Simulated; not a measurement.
# Ba2MnReO6, HSE06: a self-consistent calculation at fixed positions

Program: an electronic-structure code (development build), plane waves with its own PAW datasets. The cell is a known structure type with other elements put in, at an estimated volume. It was generated, and needn't be a real material.

## Input

Lengths are in Å, energies in eV and positions fractional. Keys for the starting density, mixing and convergence are left out.

```yaml
crystal:
  lattice:
    - [0.0, 4.164332, 4.164332]
    - [4.164332, 0.0, 4.164332]
    - [4.164332, 4.164332, 0.0]
  atoms:
    - { symbol: Ba, position: [0.25, 0.25, 0.25] }
    - { symbol: Ba, position: [0.75, 0.75, 0.75] }
    - { symbol: Mn, position: [0.5, 0.5, 0.5] }
    - { symbol: Re, position: [0.0, 0.0, 0.0] }
    - { symbol: O, position: [0.75, 0.25, 0.25] }
    - { symbol: O, position: [0.25, 0.75, 0.25] }
    - { symbol: O, position: [0.25, 0.75, 0.75] }
    - { symbol: O, position: [0.75, 0.25, 0.75] }
    - { symbol: O, position: [0.25, 0.25, 0.75] }
    - { symbol: O, position: [0.75, 0.75, 0.25] }
kpoints:
  mp_grid: { grid: [2, 2, 2], shift: [0, 0, 0] }
magnetization:
  spin_polarized: false
scf:
  occupations: { method: fermi_dirac }
hamiltonian:
  pseudopotentials: { kind: paw }
  xc: hse06
basis:
  ecutwfc: 420
```

## Result

The hybrid ran on the mesh above. Its free energy and density were then corrected to a 4×4×4 mesh, by adding the change that a PBE run showed between the two meshes.

- Free energy: -30081.0214 eV per cell, -3008.1021 eV per atom (its zero depends on the PAW datasets)
- Valence electrons: 86
- k-points at the start of the run: 3
- Spin: not polarised

Electrons near each atom are the smooth valence density's integral over a sphere (radii in Å: Ba 1.40, Mn 1.40, Re 1.40, O 0.95). The spheres may overlap, only waves up to 11 Å⁻¹ are summed, and the values aren't ionic charges.

| Atom | Electrons |
|---|---|
| Ba 1 | 7.34 |
| Ba 2 | 7.34 |
| Mn 3 | 14.59 |
| Re 4 | 13.47 |
| O 5 | 5.64 |
| O 6 | 5.64 |
| O 7 | 5.64 |
| O 8 | 5.64 |
| O 9 | 5.64 |
| O 10 | 5.64 |

Long-wave Fourier components of the smooth valence density, as its integral over the cell times exp(-iG·r), in electrons:

| h k l | d, Å | Re | Im |
|---|---|---|---|
| 0 0 1 | 4.809 | -1.38 | 0.00 |
| 0 1 0 | 4.809 | -1.38 | 0.00 |
| 1 0 0 | 4.809 | -1.38 | 0.00 |
| 1 1 1 | 4.809 | -1.38 | 0.00 |
| 0 1 1 | 4.164 | 22.0 | 0.00 |
| 1 0 1 | 4.164 | 22.0 | 0.00 |
| 1 1 0 | 4.164 | 22.0 | 0.00 |
| 0 1 -1 | 2.945 | 15.6 | 0.00 |
| 1 0 -1 | 2.945 | 15.6 | 0.00 |
| 1 1 2 | 2.945 | 15.6 | 0.00 |
| 1 2 1 | 2.945 | 15.6 | 0.00 |
| 1 -1 0 | 2.945 | 15.6 | 0.00 |
| 2 1 1 | 2.945 | 15.6 | 0.00 |
| 0 1 2 | 2.511 | -2.74 | 0.00 |

This state isn't known to be the ground state.
